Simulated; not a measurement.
# LaBNb2Ru, PBE: a self-consistent calculation at fixed positions

Program: an electronic-structure code (development build), plane waves with its own PAW datasets. The cell is a crystal's, with a point defect. It was generated, and needn't be a real material.

## Input

Lengths are in Å, energies in eV and positions fractional. Keys for the starting density, mixing and convergence are left out.

```yaml
crystal:
  lattice:
    - [4.382305, 0.002045, -0.003158]
    - [0.002045, 4.374189, 0.002006]
    - [-0.004246, 0.002698, 5.873964]
  atoms:
    - { symbol: La, position: [0.964, 0.00581, 0.480221] }
    - { symbol: B, position: [0.987632, 0.044802, 0.999837] }
    - { symbol: Nb, position: [0.489164, 0.486765, 0.260416] }
    - { symbol: Nb, position: [0.484077, 0.509051, 0.740558] }
    - { symbol: Ru, position: [0.99283, 0.518649, 0.007005] }
kpoints:
  mp_grid: { grid: [4, 4, 3], shift: [0.5, 0.0, 0.0] }
magnetization:
  spin_polarized: false
scf:
  occupations: { method: gaussian, width: 0.0237 }
  lower_state_search: "off"
hamiltonian:
  pseudopotentials: { kind: paw }
  xc: pbe
basis:
  ecutwfc: 420
```

## Result

- Free energy: -21386.0538 eV per cell, -4277.2108 eV per atom (its zero depends on the PAW datasets)
- Energy extrapolated to zero smearing: -21386.0526 eV per cell
- Valence electrons: 56
- k-points at the start of the run: 24
- Spin: not polarised

Electrons near each atom are the smooth valence density's integral over a sphere (radii in Å: La 1.40, B 1.15, Nb 1.40, Ru 1.40). The spheres may overlap, only waves up to 11 Å⁻¹ are summed, and the values aren't ionic charges.

| Atom | Electrons |
|---|---|
| La 1 | 8.26 |
| B 2 | 2.50 |
| Nb 3 | 11.24 |
| Nb 4 | 11.17 |
| Ru 5 | 15.37 |

Long-wave Fourier components of the smooth valence density, as its integral over the cell times exp(-iG·r), in electrons:

| h k l | d, Å | Re | Im |
|---|---|---|---|
| 0 0 1 | 5.874 | 6.83 | -1.64 |
| 1 0 0 | 4.382 | 2.34 | 0.62 |
| 0 1 0 | 4.374 | -22.4 | 0.41 |
| 1 0 -1 | 3.515 | 8.31 | 0.65 |
| 1 0 1 | 3.510 | 9.14 | -1.50 |
| 0 1 1 | 3.510 | -14.3 | 0.84 |
| 0 1 -1 | 3.507 | -12.2 | 1.17 |
| 1 1 0 | 3.097 | 9.42 | 2.53 |
| 1 -1 0 | 3.094 | 9.38 | 0.98 |
| 0 0 2 | 2.937 | 1.64 | 0.19 |
| 1 1 -1 | 2.740 | -12.5 | -0.35 |
| 1 -1 -1 | 2.740 | -10.7 | -1.80 |
| 1 1 1 | 2.739 | -11.0 | -0.29 |
| 1 -1 1 | 2.736 | -12.6 | -2.00 |

This state isn't known to be the ground state.
